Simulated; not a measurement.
# Pd5HgSe, PBE with spin-orbit coupling: a self-consistent calculation at fixed positions

Program: an electronic-structure code (development build), plane waves with its own PAW datasets. The cell is a known structure type with other elements put in, at an estimated volume. It was generated, and needn't be a real material.

## Input

Lengths are in Å, energies in eV and positions fractional. Keys for the starting density, mixing and convergence are left out.

```yaml
crystal:
  lattice:
    - [4.077394, 0.0, 0.0]
    - [0.0, 4.077394, 0.0]
    - [0.0, 0.0, 7.161337]
  atoms:
    - { symbol: Pd, position: [0.5, 0.0, 0.7262] }
    - { symbol: Pd, position: [0.0, 0.5, 0.7262] }
    - { symbol: Pd, position: [0.5, 0.0, 0.2738] }
    - { symbol: Pd, position: [0.0, 0.5, 0.2738] }
    - { symbol: Pd, position: [0.0, 0.0, 0.0] }
    - { symbol: Hg, position: [0.5, 0.5, 0.0] }
    - { symbol: Se, position: [0.0, 0.0, 0.5] }
kpoints:
  mp_grid: { grid: [5, 5, 3], shift: [0.0, 0.0, 0.0] }
magnetization:
  noncollinear: true
  spin_orbit: true
scf:
  occupations: { method: gaussian, width: 0.0655 }
hamiltonian:
  pseudopotentials: { kind: paw_fr }
  xc: pbe
basis:
  ecutwfc: 420
```

## Result

- Free energy: -54199.2755 eV per cell, -7742.7536 eV per atom (its zero depends on the PAW datasets)
- Energy extrapolated to zero smearing: -54199.2722 eV per cell
- Valence electrons: 126
- k-points at the start of the run: 12
- Spin: spinor wavefunctions, with every site's spin moment under 0.01 μB

Electrons near each atom are the smooth valence density's integral over a sphere (radii in Å: Pd 1.40, Hg 1.40, Se 1.40). The spheres may overlap, only waves up to 11 Å⁻¹ are summed, and the values aren't ionic charges.

| Atom | Electrons |
|---|---|
| Pd 1 | 17.29 |
| Pd 2 | 17.29 |
| Pd 3 | 17.29 |
| Pd 4 | 17.29 |
| Pd 5 | 17.29 |
| Hg 6 | 18.72 |
| Se 7 | 15.15 |

Long-wave Fourier components of the smooth valence density, as its integral over the cell times exp(-iG·r), in electrons:

| h k l | d, Å | Re | Im |
|---|---|---|---|
| 0 0 1 | 7.161 | 10.2 | 0.00 |
| 0 1 0 | 4.077 | 11.4 | 0.00 |
| 1 0 0 | 4.077 | 11.4 | 0.00 |
| 0 0 2 | 3.581 | -11.0 | 0.00 |
| 0 1 1 | 3.543 | -12.9 | 0.00 |
| 0 1 -1 | 3.543 | -12.9 | 0.00 |
| 1 0 1 | 3.543 | -12.9 | 0.00 |
| 1 0 -1 | 3.543 | -12.9 | 0.00 |
| 1 1 0 | 2.883 | -11.2 | 0.00 |
| 1 -1 0 | 2.883 | -11.2 | 0.00 |
| 0 1 2 | 2.691 | 9.33 | 0.00 |
| 0 1 -2 | 2.691 | 9.33 | 0.00 |
| 1 0 2 | 2.691 | 9.33 | 0.00 |
| 1 0 -2 | 2.691 | 9.33 | 0.00 |

This state isn't known to be the ground state.
